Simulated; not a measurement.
# Sn2Zr6, r2SCAN: a self-consistent calculation at fixed positions

Program: an electronic-structure code (development build), plane waves with its own PAW datasets. The cell is strained, with displaced atoms. It was generated, and needn't be a real material.

## Input

Lengths are in Å, energies in eV and positions fractional. Keys for the starting density, mixing and convergence are left out.

```yaml
crystal:
  lattice:
    - [5.51264, 0.132976, -0.048699]
    - [0.132976, 5.682822, -0.127909]
    - [-0.048699, -0.127909, 5.421054]
  atoms:
    - { symbol: Sn, position: [0.001836, 0.00385, 0.996059] }
    - { symbol: Sn, position: [0.49496, 0.483565, 0.518967] }
    - { symbol: Zr, position: [0.250207, 0.997963, 0.507375] }
    - { symbol: Zr, position: [0.487598, 0.73818, 0.980079] }
    - { symbol: Zr, position: [0.739842, 0.007634, 0.502636] }
    - { symbol: Zr, position: [0.500614, 0.256882, 0.004375] }
    - { symbol: Zr, position: [0.011874, 0.504428, 0.746399] }
    - { symbol: Zr, position: [0.973636, 0.481904, 0.23748] }
kpoints:
  mp_grid: { grid: [3, 3, 4], shift: [0.0, 0.5, 0.0] }
magnetization:
  spin_polarized: false
scf:
  occupations: { method: gaussian, width: 0.173 }
  lower_state_search: "off"
hamiltonian:
  pseudopotentials: { kind: paw }
  xc: r2scan
basis:
  ecutwfc: 500
```

## Result

- Free energy: -37249.8716 eV per cell, -4656.2339 eV per atom (its zero depends on the PAW datasets)
- Energy extrapolated to zero smearing: -37249.8032 eV per cell
- Valence electrons: 100
- k-points at the start of the run: 19
- Spin: not polarised

Electrons near each atom are the smooth valence density's integral over a sphere (radii in Å: Sn 1.40, Zr 1.40). The spheres may overlap, only waves up to 11 Å⁻¹ are summed, and the values aren't ionic charges.

| Atom | Electrons |
|---|---|
| Sn 1 | 12.52 |
| Sn 2 | 12.57 |
| Zr 3 | 10.18 |
| Zr 4 | 10.16 |
| Zr 5 | 10.17 |
| Zr 6 | 10.17 |
| Zr 7 | 10.23 |
| Zr 8 | 10.20 |

Long-wave Fourier components of the smooth valence density, as its integral over the cell times exp(-iG·r), in electrons:

| h k l | d, Å | Re | Im |
|---|---|---|---|
| 0 1 0 | 5.673 | -1.03 | -2.72 |
| 1 0 0 | 5.508 | -0.74 | -0.37 |
| 0 0 1 | 5.416 | 0.55 | 3.25 |
| 1 1 0 | 4.048 | 6.24 | -0.29 |
| 0 1 -1 | 4.010 | 5.17 | 1.52 |
| 1 0 -1 | 3.893 | 3.16 | 1.34 |
| 1 -1 0 | 3.862 | 3.69 | -0.67 |
| 0 1 1 | 3.832 | 0.85 | 0.31 |
| 1 0 1 | 3.831 | 7.56 | -1.82 |
| 1 1 -1 | 3.314 | 2.57 | -2.68 |
| 1 1 1 | 3.175 | -0.32 | -0.40 |
| 1 -1 1 | 3.174 | -0.58 | 1.86 |
| 1 -1 -1 | 3.116 | 2.04 | -0.51 |
| 0 2 0 | 2.837 | 26.6 | 1.43 |

This state isn't known to be the ground state.
